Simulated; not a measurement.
# SbSiCu2Er2, r2SCAN: a self-consistent calculation at fixed positions

Program: an electronic-structure code (development build), plane waves with its own PAW datasets. The cell is a crystal's, with a point defect. It was generated, and needn't be a real material.

## Input

Lengths are in Å, energies in eV and positions fractional. Keys for the starting density, mixing and convergence are left out.

```yaml
crystal:
  lattice:
    - [4.257917, 0.009548, 0.004515]
    - [-2.12069, 3.702146, -0.000902]
    - [0.007981, 0.002767, 7.562495]
  atoms:
    - { symbol: Sb, position: [0.351129, 0.66773, 0.770554] }
    - { symbol: Si, position: [0.691464, 0.304906, 0.253675] }
    - { symbol: Cu, position: [0.301814, 0.645263, 0.245806] }
    - { symbol: Cu, position: [0.673202, 0.331677, 0.76197] }
    - { symbol: Er, position: [0.018148, 0.017387, 0.005754] }
    - { symbol: Er, position: [0.00156, 0.97143, 0.464715] }
kpoints:
  mp_grid: { grid: [5, 5, 3], shift: [0.5, 0.5, 0.0] }
magnetization:
  spin_polarized: false
scf:
  occupations: { method: fermi_dirac }
  lower_state_search: standard
hamiltonian:
  pseudopotentials: { kind: paw }
  xc: r2scan
basis:
  ecutwfc: 500
```

## Result

- Free energy: -44597.8155 eV per cell, -7432.9692 eV per atom (its zero depends on the PAW datasets)
- Energy extrapolated to zero smearing: -44597.4269 eV per cell
- Valence electrons: 101
- k-points at the start of the run: 38
- Spin: not polarised

Electrons near each atom are the smooth valence density's integral over a sphere (radii in Å: Sb 1.40, Si 1.40, Cu 1.40, Er 1.40). The spheres may overlap, only waves up to 11 Å⁻¹ are summed, and the values aren't ionic charges.

| Atom | Electrons |
|---|---|
| Sb 1 | 13.49 |
| Si 2 | 3.49 |
| Cu 3 | 18.75 |
| Cu 4 | 18.82 |
| Er 5 | 20.00 |
| Er 6 | 19.97 |

Long-wave Fourier components of the smooth valence density, as its integral over the cell times exp(-iG·r), in electrons:

| h k l | d, Å | Re | Im |
|---|---|---|---|
| 0 0 1 | 7.562 | 4.01 | 4.90 |
| 0 0 2 | 3.781 | -12.3 | 10.3 |
| 0 1 0 | 3.707 | 9.10 | 7.19 |
| 1 0 0 | 3.699 | 13.3 | -9.67 |
| 1 -1 0 | 3.685 | 9.34 | 5.06 |
| 0 1 1 | 3.329 | 15.2 | -10.3 |
| 0 1 -1 | 3.328 | -17.0 | 2.38 |
| 1 0 1 | 3.326 | -20.0 | -13.4 |
| 1 0 -1 | 3.320 | 17.8 | 9.33 |
| 1 -1 1 | 3.315 | 14.4 | -3.20 |
| 1 -1 -1 | 3.311 | -15.7 | 9.81 |
| 0 1 2 | 2.648 | 43.6 | -1.29 |
| 1 0 2 | 2.647 | 39.7 | 7.72 |
| 0 1 -2 | 2.646 | 44.6 | -7.42 |

This state isn't known to be the ground state.
